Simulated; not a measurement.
# ZrGe2Li, r2SCAN: a self-consistent calculation at fixed positions

Program: an electronic-structure code (development build), plane waves with its own PAW datasets. The system is an isolated atom, molecule or cluster in a periodic box.

## Input

Lengths are in Å, energies in eV and positions fractional. Keys for the starting density, mixing and convergence are left out.

```yaml
crystal:
  lattice:
    - [12.979262, 0.0, 0.0]
    - [0.0, 12.979262, 0.0]
    - [0.0, 0.0, 12.979262]
  atoms:
    - { symbol: Zr, position: [0.5, 0.5, 0.5] }
    - { symbol: Ge, position: [0.5, 0.5, 0.684213132] }
    - { symbol: Ge, position: [0.5, 0.5, 0.315786868] }
    - { symbol: Li, position: [0.677158219, 0.602282361, 0.563223766] }
kpoints:
  mp_grid: { grid: [1, 1, 1], shift: [0.0, 0.0, 0.0] }
magnetization:
  spin_polarized: true
scf:
  occupations: { method: fermi_dirac }
hamiltonian:
  pseudopotentials: { kind: paw }
  xc: r2scan
basis:
  ecutwfc: 500
```

## Result

- Free energy: -12997.5023 eV per cell, -3249.3756 eV per atom (its zero depends on the PAW datasets)
- Energy extrapolated to zero smearing: -12997.4914 eV per cell
- Valence electrons: 43
- k-points at the start of the run: 1
- Spin: collinear
- Total spin moment of the cell: about 3.0 μB

Electrons near each atom are the smooth valence density's integral over a sphere (radii in Å: Zr 1.40, Ge 1.40, Li 1.40). The spheres may overlap, only waves up to 11 Å⁻¹ are summed, and the values aren't ionic charges. The spin moments are the program's own, from other spheres that don't overlap.

| Atom | Electrons | Spin moment, μB |
|---|---|---|
| Zr 1 | 10.18 | 0.17 |
| Ge 2 | 12.77 | 0.05 |
| Ge 3 | 12.75 | 0.36 |
| Li 4 | 2.34 | 0.13 |

Long-wave Fourier components of the smooth valence density, as its integral over the cell times exp(-iG·r), in electrons:

| h k l | d, Å | Re | Im |
|---|---|---|---|
| 0 0 1 | 12.979 | -24.8 | 1.05 |
| 0 1 0 | 12.979 | -41.1 | 1.50 |
| 1 0 0 | 12.979 | -40.2 | 2.30 |
| 0 1 1 | 9.178 | 23.0 | -2.18 |
| 0 1 -1 | 9.178 | 24.1 | -0.49 |
| 1 0 1 | 9.178 | 21.9 | -2.58 |
| 1 0 -1 | 9.178 | 23.6 | -1.52 |
| 1 1 0 | 9.178 | 37.5 | -2.60 |
| 1 -1 0 | 9.178 | 40.0 | -1.08 |
| 1 1 1 | 7.494 | -19.7 | 2.28 |
| 1 1 -1 | 7.494 | -21.6 | 2.36 |
| 1 -1 1 | 7.494 | -22.6 | 1.86 |
| 1 -1 -1 | 7.494 | -23.4 | 0.08 |
| 0 0 2 | 6.490 | -5.95 | -1.74 |

A later search on this cell and these settings reached a state 9.2 meV per atom lower, so the state above isn't the ground state.
